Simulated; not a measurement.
# NiNMn3, PBE +U: a self-consistent calculation at fixed positions

Program: an electronic-structure code (development build), plane waves with its own PAW datasets. The cell is a known structure type with other elements put in, then strained and with its atoms displaced. It was generated, and needn't be a real material.

## Input

Lengths are in Å, energies in eV and positions fractional. Keys for the starting density, mixing and convergence are left out.

```yaml
crystal:
  lattice:
    - [3.899827, -0.005427, 0.005447]
    - [-0.005427, 3.845893, 0.007091]
    - [0.005447, 0.007091, 3.887191]
  atoms:
    - { symbol: Ni, position: [0.001843, 0.993419, 0.983091] }
    - { symbol: "N", position: [0.49047, 0.507297, 0.489786] }
    - { symbol: Mn, position: [0.00454, 0.511447, 0.527158] }
    - { symbol: Mn, position: [0.519134, 0.999466, 0.508998] }
    - { symbol: Mn, position: [0.509443, 0.496723, 0.030844] }
kpoints:
  mp_grid: { grid: [5, 5, 5], shift: [0.5, 0.0, 0.0] }
magnetization:
  spin_polarized: false
scf:
  occupations: { method: fermi_dirac, width: 0.0779 }
  lower_state_search: "off"
hamiltonian:
  pseudopotentials: { kind: paw }
  xc: pbe
  hubbard:
    projectors: all-electron-ortho-atomic
    sites:
      - { species: Mn, l: d, u_eff: 1.47 }
      - { species: Ni, l: d, u_eff: 5.82 }
basis:
  ecutwfc: 420
```

## Result

- Free energy: -17911.7253 eV per cell, -3582.3451 eV per atom (its zero depends on the PAW datasets)
- Energy extrapolated to zero smearing: -17911.6420 eV per cell
- Valence electrons: 68
- k-points at the start of the run: 63
- Spin: not polarised

Electrons near each atom are the smooth valence density's integral over a sphere (radii in Å: Ni 1.38, N 1.02, Mn 1.40). The spheres may overlap, only waves up to 11 Å⁻¹ are summed, and the values aren't ionic charges.

| Atom | Electrons |
|---|---|
| Ni 1 | 17.65 |
| N 2 | 5.23 |
| Mn 3 | 14.92 |
| Mn 4 | 14.96 |
| Mn 5 | 15.01 |

Eigenvalues of the Hubbard occupation matrices (for one spin):

- Ni 1 3d: 0.87 0.88 0.90 0.93 0.93
- Mn 3 3d: 0.50 0.54 0.58 0.60 0.72
- Mn 4 3d: 0.50 0.54 0.58 0.60 0.72
- Mn 5 3d: 0.51 0.56 0.56 0.58 0.72

Long-wave Fourier components of the smooth valence density, as the integral over the cell of the density times exp(-iG·r), in electrons:

| h k l | d, Å | Re | Im |
|---|---|---|---|
| 1 0 0 | 3.900 | -0.42 | 1.39 |
| 0 0 1 | 3.887 | -0.63 | 1.75 |
| 0 1 0 | 3.846 | -0.47 | 1.46 |
| 1 0 1 | 2.757 | 6.63 | 4.36 |
| 1 0 -1 | 2.749 | 6.42 | -4.92 |
| 1 -1 0 | 2.742 | 6.34 | -0.35 |
| 0 1 1 | 2.739 | 6.06 | 1.87 |
| 1 1 0 | 2.735 | 6.42 | 2.19 |
| 0 1 -1 | 2.729 | 6.47 | -2.93 |
| 1 -1 -1 | 2.241 | 33.5 | 0.24 |
| 1 1 1 | 2.241 | 33.2 | -4.24 |
| 1 -1 1 | 2.240 | 33.4 | -4.63 |
| 1 1 -1 | 2.232 | 33.7 | 0.63 |
| 2 0 0 | 1.950 | 33.8 | -3.00 |

This state isn't known to be the ground state. Spin polarisation was switched off, and a magnetic state may lie much lower.
